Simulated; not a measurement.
# RbCo2In9, PBE: a self-consistent calculation at fixed positions

Program: an electronic-structure code (development build), plane waves with its own PAW datasets. The cell is a known structure type with other elements put in, then strained and with its atoms displaced. It was generated, and needn't be a real material.

## Input

Lengths are in Å, energies in eV and positions fractional. Keys for the starting density, mixing and convergence are left out.

```yaml
crystal:
  lattice:
    - [4.268402, 7.657991, -0.026388]
    - [-4.298468, 7.67535, -0.124191]
    - [0.047129, -0.041893, 4.244344]
  atoms:
    - { symbol: Rb, position: [0.02318, 0.969579, 0.015756] }
    - { symbol: Co, position: [0.321516, 0.332707, 0.029478] }
    - { symbol: Co, position: [0.694182, 0.666393, 0.012308] }
    - { symbol: In, position: [0.217006, 0.210723, 0.490975] }
    - { symbol: In, position: [0.780067, 0.439511, 0.526452] }
    - { symbol: In, position: [0.565707, 0.217814, 0.531655] }
    - { symbol: In, position: [0.77129, 0.800883, 0.51435] }
    - { symbol: In, position: [0.205887, 0.602214, 0.527676] }
    - { symbol: In, position: [0.372549, 0.825904, 0.47558] }
    - { symbol: In, position: [0.984878, 0.524319, 0.949051] }
    - { symbol: In, position: [0.520955, 0.504149, 0.974622] }
    - { symbol: In, position: [0.51557, 0.001701, 0.996236] }
kpoints:
  mp_grid: { grid: [3, 3, 4], shift: [0.5, 0.5, 0.5] }
magnetization:
  spin_polarized: false
scf:
  occupations: { method: fermi_dirac }
  lower_state_search: "off"
hamiltonian:
  pseudopotentials: { kind: paw }
  xc: pbe
basis:
  ecutwfc: 420
```

## Result

- Free energy: -63899.2472 eV per cell, -5324.9373 eV per atom (its zero depends on the PAW datasets)
- Energy extrapolated to zero smearing: -63899.1900 eV per cell
- Valence electrons: 160
- k-points at the start of the run: 18
- Spin: not polarised

Electrons near each atom are the smooth valence density's integral over a sphere (radii in Å: Rb 1.40, Co 1.39, In 1.40). The spheres may overlap, only waves up to 11 Å⁻¹ are summed, and the values aren't ionic charges.

| Atom | Electrons |
|---|---|
| Rb 1 | 7.50 |
| Co 2 | 16.69 |
| Co 3 | 17.04 |
| In 4 | 11.51 |
| In 5 | 11.54 |
| In 6 | 11.50 |
| In 7 | 11.59 |
| In 8 | 11.46 |
| In 9 | 11.47 |
| In 10 | 11.81 |
| In 11 | 11.55 |
| In 12 | 11.68 |

Long-wave Fourier components of the smooth valence density, as its integral over the cell times exp(-iG·r), in electrons:

| h k l | d, Å | Re | Im |
|---|---|---|---|
| 1 1 0 | 7.665 | -32.2 | 1.15 |
| 0 1 0 | 7.489 | -26.2 | 4.74 |
| 1 0 0 | 7.466 | -26.0 | -0.03 |
| 1 2 0 | 4.396 | 17.9 | 2.97 |
| 2 1 0 | 4.381 | 18.2 | -7.91 |
| 1 -1 0 | 4.283 | 16.5 | -12.0 |
| 0 0 1 | 4.243 | 5.68 | 4.39 |
| 2 2 0 | 3.833 | 4.69 | -3.66 |
| 0 2 0 | 3.744 | -2.30 | 0.97 |
| 1 1 -1 | 3.744 | -11.4 | 0.63 |
| 0 1 -1 | 3.739 | -12.2 | 6.90 |
| 2 0 0 | 3.733 | -15.2 | -2.27 |
| 1 0 1 | 3.705 | -12.5 | 7.50 |
| 1 1 1 | 3.682 | -15.8 | 1.68 |

This state isn't known to be the ground state.
